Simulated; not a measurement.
# Li2CuBr2, PBEsol: a self-consistent calculation at fixed positions

Program: an electronic-structure code (development build), plane waves with its own PAW datasets. The cell is a known structure type with other elements put in, then strained and with its atoms displaced. It was generated, and needn't be a real material.

## Input

Lengths are in Å, energies in eV and positions fractional. Keys for the starting density, mixing and convergence are left out.

```yaml
crystal:
  lattice:
    - [0.020472, 3.609183, 0.151579]
    - [4.559119, 0.026156, -0.045463]
    - [2.348124, 1.569189, -5.882602]
  atoms:
    - { symbol: Li, position: [0.294827, 0.789715, 0.430651] }
    - { symbol: Li, position: [0.690619, 0.23473, 0.582221] }
    - { symbol: Cu, position: [0.990088, 0.509984, 0.966851] }
    - { symbol: Br, position: [0.369983, 0.347967, 0.283108] }
    - { symbol: Br, position: [0.602788, 0.648052, 0.705961] }
kpoints:
  mp_grid: { grid: [5, 4, 3], shift: [0.0, 0.0, 0.5] }
magnetization:
  spin_polarized: false
scf:
  occupations: { method: fermi_dirac }
  lower_state_search: "off"
hamiltonian:
  pseudopotentials: { kind: paw }
  xc: pbesol
basis:
  ecutwfc: 420
```

## Result

- Free energy: -12469.4537 eV per cell, -2493.8907 eV per atom (its zero depends on the PAW datasets)
- Energy extrapolated to zero smearing: -12469.4173 eV per cell
- Valence electrons: 39
- k-points at the start of the run: 31
- Spin: not polarised

Electrons near each atom are the smooth valence density's integral over a sphere (radii in Å: Li 1.40, Cu 1.40, Br 1.40). The spheres may overlap, only waves up to 11 Å⁻¹ are summed, and the values aren't ionic charges.

| Atom | Electrons |
|---|---|
| Li 1 | 3.11 |
| Li 2 | 3.02 |
| Cu 3 | 18.48 |
| Br 4 | 6.21 |
| Br 5 | 6.33 |

Long-wave Fourier components of the smooth valence density, as its integral over the cell times exp(-iG·r), in electrons:

| h k l | d, Å | Re | Im |
|---|---|---|---|
| 0 0 1 | 5.919 | 10.2 | 3.71 |
| 0 1 1 | 4.283 | -20.7 | -2.79 |
| 0 1 0 | 4.225 | -20.8 | 0.87 |
| 1 0 0 | 3.527 | 8.85 | 0.42 |
| 1 0 1 | 3.366 | 11.1 | 3.74 |
| 0 1 2 | 3.014 | -11.0 | -4.22 |
| 0 0 2 | 2.959 | 10.6 | 5.37 |
| 0 1 -1 | 2.954 | -10.9 | 3.87 |
| 1 1 1 | 2.842 | -12.4 | -1.98 |
| 1 -1 0 | 2.808 | -12.6 | -1.85 |
| 1 0 -1 | 2.778 | 20.6 | -1.64 |
| 1 1 0 | 2.618 | -11.1 | -0.15 |
| 1 -1 -1 | 2.617 | -11.0 | 1.57 |
| 1 0 2 | 2.555 | 17.7 | 6.76 |

This state isn't known to be the ground state.
